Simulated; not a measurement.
# Mo2Pt4Si8Zn4O10, a composed functional: a self-consistent calculation at fixed positions

Program: an electronic-structure code (development build), plane waves with its own PAW datasets. The cell is a stack of two films. It was generated, and needn't be a real material.

## Input

Lengths are in Å, energies in eV and positions fractional. Keys for the starting density, mixing and convergence are left out.

```yaml
crystal:
  lattice:
    - [10.090811, 0.014321, -0.01051]
    - [0.007614, 5.362575, -0.003035]
    - [-0.008608, -0.004675, 8.287259]
  atoms:
    - { symbol: Mo, position: [0.924692, 0.22348, 0.305563] }
    - { symbol: Mo, position: [0.703782, 0.745032, 0.289707] }
    - { symbol: Pt, position: [0.330401, 0.222338, 0.105102] }
    - { symbol: Pt, position: [0.265642, 0.728648, 0.101219] }
    - { symbol: Pt, position: [0.584218, 0.243296, 0.298552] }
    - { symbol: Pt, position: [0.025786, 0.737643, 0.311176] }
    - { symbol: Si, position: [0.526606, 0.893, 0.099137] }
    - { symbol: Si, position: [0.085699, 0.394649, 0.098527] }
    - { symbol: Si, position: [0.741781, 0.435096, 0.105003] }
    - { symbol: Si, position: [0.872419, 0.91108, 0.10437] }
    - { symbol: Si, position: [0.440213, 0.585465, 0.308492] }
    - { symbol: Si, position: [0.164986, 0.092208, 0.312014] }
    - { symbol: Zn, position: [0.598506, 0.348866, 0.575844] }
    - { symbol: Zn, position: [0.428739, 0.855632, 0.657705] }
    - { symbol: Zn, position: [0.103264, 0.852473, 0.656196] }
    - { symbol: Zn, position: [0.926148, 0.355806, 0.566859] }
    - { symbol: Si, position: [0.116876, 0.329545, 0.879361] }
    - { symbol: Si, position: [0.417895, 0.34189, 0.860462] }
    - { symbol: O, position: [0.570414, 0.708264, 0.502479] }
    - { symbol: O, position: [0.485976, 0.212123, 0.702918] }
    - { symbol: O, position: [0.060245, 0.23173, 0.680637] }
    - { symbol: O, position: [0.969356, 0.722025, 0.525775] }
    - { symbol: O, position: [0.095758, 0.662836, 0.861116] }
    - { symbol: O, position: [0.435091, 0.641182, 0.862417] }
    - { symbol: O, position: [0.765519, 0.320722, 0.67704] }
    - { symbol: O, position: [0.265407, 0.818712, 0.540574] }
    - { symbol: O, position: [0.26093, 0.23699, 0.855483] }
    - { symbol: O, position: [0.755495, 0.829733, 0.862285] }
kpoints:
  mp_grid: { grid: [2, 4, 2], shift: [0.5, 0.0, 0.5] }
magnetization:
  spin_polarized: false
scf:
  occupations: { method: fermi_dirac }
  lower_state_search: "off"
hamiltonian:
  pseudopotentials: { kind: paw }
  xc: { exchange: r2scan, correlation: pbe }
basis:
  ecutwfc: 500
```

## Result

- Free energy: -84155.3828 eV per cell, -3005.5494 eV per atom (its zero depends on the PAW datasets)
- Energy extrapolated to zero smearing: -84155.1778 eV per cell
- Valence electrons: 240
- k-points at the start of the run: 8
- Spin: not polarised

Electrons near each atom are the smooth valence density's integral over a sphere (radii in Å: Mo 1.40, Pt 1.40, Si 1.40, Zn 1.40, O 0.95). The spheres may overlap, only waves up to 11 Å⁻¹ are summed, and the values aren't ionic charges.

| Atom | Electrons |
|---|---|
| Mo 1 | 12.77 |
| Mo 2 | 12.68 |
| Pt 3 | 17.22 |
| Pt 4 | 16.91 |
| Pt 5 | 17.18 |
| Pt 6 | 17.38 |
| Si 7 | 3.15 |
| Si 8 | 3.99 |
| Si 9 | 3.29 |
| Si 10 | 3.28 |
| Si 11 | 3.28 |
| Si 12 | 3.38 |
| Zn 13 | 12.42 |
| Zn 14 | 11.52 |
| Zn 15 | 11.89 |
| Zn 16 | 12.31 |
| Si 17 | 5.92 |
| Si 18 | 6.21 |
| O 19 | 5.63 |
| O 20 | 5.97 |
| O 21 | 5.81 |
| O 22 | 5.78 |
| O 23 | 5.68 |
| O 24 | 5.81 |
| O 25 | 5.57 |
| O 26 | 5.61 |
| O 27 | 6.06 |
| O 28 | 5.27 |

Long-wave Fourier components of the smooth valence density, as its integral over the cell times exp(-iG·r), in electrons:

| h k l | d, Å | Re | Im |
|---|---|---|---|
| 1 0 0 | 10.091 | -0.88 | -15.7 |
| 0 0 1 | 8.287 | -21.2 | -20.4 |
| 1 0 -1 | 6.411 | -24.2 | -30.5 |
| 1 0 1 | 6.398 | 0.40 | -38.0 |
| 0 1 0 | 5.363 | -4.87 | 4.23 |
| 2 0 0 | 5.045 | 19.5 | -7.28 |
| 1 1 0 | 4.741 | 15.9 | 4.07 |
| 1 -1 0 | 4.730 | -18.4 | -26.9 |
| 0 1 -1 | 4.505 | -1.01 | 0.02 |
| 0 1 1 | 4.500 | 2.86 | 0.06 |
| 2 0 -1 | 4.314 | -40.5 | 11.8 |
| 2 0 1 | 4.306 | -44.0 | 25.6 |
| 0 0 2 | 4.144 | -27.0 | -27.5 |
| 1 1 -1 | 4.119 | -39.8 | 14.8 |

This state isn't known to be the ground state.
